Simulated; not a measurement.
# Sc4Si4, PBE: a self-consistent calculation at fixed positions

Program: an electronic-structure code (development build), plane waves with its own PAW datasets. The cell is a known structure type with other elements put in, then strained and with its atoms displaced. It was generated, and needn't be a real material.

## Input

Lengths are in Å, energies in eV and positions fractional. Keys for the starting density, mixing and convergence are left out.

```yaml
crystal:
  lattice:
    - [4.09298, 0.108875, 0.148769]
    - [1.884065, -5.916653, -0.046715]
    - [-0.22194, -0.121099, -6.512367]
  atoms:
    - { symbol: Sc, position: [0.41254, 0.108762, 0.739111] }
    - { symbol: Sc, position: [0.578519, 0.891822, 0.224084] }
    - { symbol: Si, position: [0.115824, 0.824217, 0.935232] }
    - { symbol: Si, position: [0.901009, 0.182772, 0.462976] }
    - { symbol: Si, position: [0.921274, 0.180327, 0.052523] }
    - { symbol: Si, position: [0.065231, 0.831491, 0.567453] }
    - { symbol: Sc, position: [0.747571, 0.549473, 0.750742] }
    - { symbol: Sc, position: [0.264551, 0.474014, 0.256456] }
kpoints:
  mp_grid: { grid: [5, 3, 3], shift: [0.5, 0.5, 0.0] }
magnetization:
  spin_polarized: false
scf:
  occupations: { method: fermi_dirac }
  lower_state_search: "off"
hamiltonian:
  pseudopotentials: { kind: paw }
  xc: pbe
basis:
  ecutwfc: 420
```

## Result

- Free energy: -11091.1555 eV per cell, -1386.3944 eV per atom (its zero depends on the PAW datasets)
- Energy extrapolated to zero smearing: -11091.0597 eV per cell
- Valence electrons: 60
- k-points at the start of the run: 23
- Spin: not polarised

Electrons near each atom are the smooth valence density's integral over a sphere (radii in Å: Sc 1.40, Si 1.40). The spheres may overlap, only waves up to 11 Å⁻¹ are summed, and the values aren't ionic charges.

| Atom | Electrons |
|---|---|
| Sc 1 | 9.63 |
| Sc 2 | 9.54 |
| Si 3 | 3.60 |
| Si 4 | 3.54 |
| Si 5 | 3.43 |
| Si 6 | 3.64 |
| Sc 7 | 9.47 |
| Sc 8 | 9.41 |

Long-wave Fourier components of the smooth valence density, as its integral over the cell times exp(-iG·r), in electrons:

| h k l | d, Å | Re | Im |
|---|---|---|---|
| 0 0 1 | 6.497 | 0.50 | 0.92 |
| 0 1 0 | 5.962 | 1.64 | 1.14 |
| 0 1 1 | 4.474 | 4.52 | 2.10 |
| 0 1 -1 | 4.316 | -2.88 | 0.73 |
| 1 0 0 | 3.924 | -7.59 | -0.36 |
| 1 1 0 | 3.801 | -11.4 | -0.34 |
| 1 0 -1 | 3.481 | 5.20 | -0.45 |
| 1 1 -1 | 3.359 | -10.9 | 0.29 |
| 1 0 1 | 3.249 | -6.51 | 1.49 |
| 0 0 2 | 3.248 | -22.2 | -2.80 |
| 1 1 1 | 3.208 | 9.50 | -2.25 |
| 0 2 0 | 2.981 | 11.0 | -1.51 |
| 1 -1 0 | 2.924 | -1.32 | -0.07 |
| 0 1 2 | 2.897 | 4.50 | -3.90 |

This state isn't known to be the ground state.
